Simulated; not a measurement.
# Ru3B2Th, r2SCAN with spin-orbit coupling: a self-consistent calculation at fixed positions

Program: an electronic-structure code (development build), plane waves with its own PAW datasets. The cell matches entry 4331431 of the Crystallography Open Database, at 1.048 times its volume per atom.

## Input

Lengths are in Å, energies in eV and positions fractional. Keys for the starting density, mixing and convergence are left out.

```yaml
crystal:
  lattice:
    - [5.615064, 0.0, 0.0]
    - [-2.807532, 4.862789, 0.0]
    - [0.0, 0.0, 3.118351]
  atoms:
    - { symbol: Ru, position: [0.5, 0.0, 0.5], spin: 2, spin_axis: [0.0, 0.0, 1.0] }
    - { symbol: Ru, position: [0.5, 0.5, 0.5], spin: 2, spin_axis: [0.0, 0.0, 1.0] }
    - { symbol: Ru, position: [0.0, 0.5, 0.5], spin: 2, spin_axis: [0.0, 0.0, 1.0] }
    - { symbol: B, position: [0.3333, 0.6667, 0.0] }
    - { symbol: B, position: [0.6666, 0.3333, 0.0] }
    - { symbol: Th, position: [0.0, 0.0, 0.0] }
kpoints:
  mp_grid: { grid: [4, 4, 6], shift: [0.0, 0.0, 0.0] }
magnetization:
  noncollinear: true
  spin_orbit: true
scf:
  occupations: { method: fermi_dirac }
hamiltonian:
  pseudopotentials: { kind: paw_fr }
  xc: r2scan
basis:
  ecutwfc: 500
```

## Result

- Free energy: -31182.3607 eV per cell, -5197.0601 eV per atom (its zero depends on the PAW datasets)
- Energy extrapolated to zero smearing: -31182.2943 eV per cell
- Valence electrons: 66
- k-points at the start of the run: 40
- Spin: spinor wavefunctions, with every site's spin moment under 0.01 μB

Electrons near each atom are the smooth valence density's integral over a sphere (radii in Å: Ru 1.40, B 1.15, Th 1.40). The spheres may overlap, only waves up to 11 Å⁻¹ are summed, and the values aren't ionic charges.

| Atom | Electrons |
|---|---|
| Ru 1 | 15.42 |
| Ru 2 | 15.41 |
| Ru 3 | 15.41 |
| B 4 | 2.97 |
| B 5 | 2.97 |
| Th 6 | 8.60 |

Long-wave Fourier components of the smooth valence density, as its integral over the cell times exp(-iG·r), in electrons:

| h k l | d, Å | Re | Im |
|---|---|---|---|
| 0 1 0 | 4.863 | -7.76 | 0.00 |
| 1 0 0 | 4.863 | -7.76 | 0.00 |
| 1 -1 0 | 4.863 | -7.76 | 0.00 |
| 0 0 1 | 3.118 | -23.1 | 0.00 |
| 1 1 0 | 2.808 | -3.54 | 0.00 |
| 1 -2 0 | 2.808 | -3.54 | 0.00 |
| 2 -1 0 | 2.808 | -3.54 | 0.00 |
| 0 1 1 | 2.625 | 10.1 | 0.00 |
| 0 1 -1 | 2.625 | 10.1 | 0.00 |
| 1 0 1 | 2.625 | 10.1 | 0.00 |
| 1 0 -1 | 2.625 | 10.1 | 0.00 |
| 1 -1 1 | 2.625 | 10.1 | 0.00 |
| 1 -1 -1 | 2.625 | 10.1 | 0.00 |
| 0 2 0 | 2.431 | 24.3 | 0.00 |

This state isn't known to be the ground state.
